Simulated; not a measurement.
# Cs3Cl6Sc, B3LYP: a self-consistent calculation at fixed positions

Program: an electronic-structure code (development build), plane waves with its own PAW datasets. The cell is strained, with displaced atoms. It was generated, and needn't be a real material.

## Input

Lengths are in Å, energies in eV and positions fractional. Keys for the starting density, mixing and convergence are left out.

```yaml
crystal:
  lattice:
    - [0.018466, 5.670772, 5.660533]
    - [5.694644, 0.002685, 5.676314]
    - [5.682545, 5.674453, 0.014784]
  atoms:
    - { symbol: Cs, position: [0.228563, 0.25282, 0.247981] }
    - { symbol: Cs, position: [0.749446, 0.735768, 0.743797] }
    - { symbol: Cs, position: [0.484373, 0.508544, 0.525403] }
    - { symbol: Cl, position: [0.2511, 0.774872, 0.738626] }
    - { symbol: Cl, position: [0.771221, 0.191021, 0.786695] }
    - { symbol: Cl, position: [0.781484, 0.233779, 0.192506] }
    - { symbol: Cl, position: [0.277323, 0.767885, 0.220189] }
    - { symbol: Cl, position: [0.759369, 0.813985, 0.190769] }
    - { symbol: Cl, position: [0.228294, 0.22418, 0.789189] }
    - { symbol: Sc, position: [0.997331, 0.980825, 0.023886] }
kpoints:
  mp_grid: { grid: [2, 2, 2], shift: [0, 0, 0] }
magnetization:
  spin_polarized: false
scf:
  occupations: { method: fermi_dirac, width: 0.0393 }
hamiltonian:
  pseudopotentials: { kind: paw }
  xc: b3lyp
basis:
  ecutwfc: 420
```

## Result

The hybrid ran on the mesh above. Its free energy and density were then corrected to a 3×3×3 mesh, by adding the change that a BLYP run showed between the two meshes.

- Free energy: -25732.1428 eV per cell, -2573.2143 eV per atom (its zero depends on the PAW datasets)
- Valence electrons: 80
- k-points at the start of the run: 8
- Spin: not polarised

Electrons near each atom are the smooth valence density's integral over a sphere (radii in Å: Cs 1.40, Cl 1.28, Sc 1.40). The spheres may overlap, only waves up to 11 Å⁻¹ are summed, and the values aren't ionic charges.

| Atom | Electrons |
|---|---|
| Cs 1 | 6.66 |
| Cs 2 | 6.66 |
| Cs 3 | 6.79 |
| Cl 4 | 6.27 |
| Cl 5 | 6.24 |
| Cl 6 | 6.25 |
| Cl 7 | 6.24 |
| Cl 8 | 6.29 |
| Cl 9 | 6.24 |
| Sc 10 | 9.37 |

Long-wave Fourier components of the smooth valence density, as its integral over the cell times exp(-iG·r), in electrons:

| h k l | d, Å | Re | Im |
|---|---|---|---|
| 1 1 1 | 6.562 | 4.81 | 0.85 |
| 0 1 0 | 6.558 | 9.55 | 1.28 |
| 0 0 1 | 6.539 | 10.2 | 0.43 |
| 1 0 0 | 6.533 | 5.38 | -0.57 |
| 0 1 1 | 5.679 | 15.0 | -3.93 |
| 1 0 1 | 5.671 | 14.4 | 1.80 |
| 1 1 0 | 5.661 | 14.9 | -0.76 |
| 1 2 1 | 4.020 | 12.3 | 3.05 |
| 1 1 2 | 4.015 | 12.2 | -2.76 |
| 1 -1 0 | 4.011 | 12.2 | 5.15 |
| 0 1 -1 | 4.007 | 14.0 | 0.38 |
| 2 1 1 | 4.006 | 11.8 | 3.40 |
| 1 0 -1 | 3.999 | 12.7 | 4.79 |
| 1 2 2 | 3.429 | -1.26 | -0.32 |

This state isn't known to be the ground state.
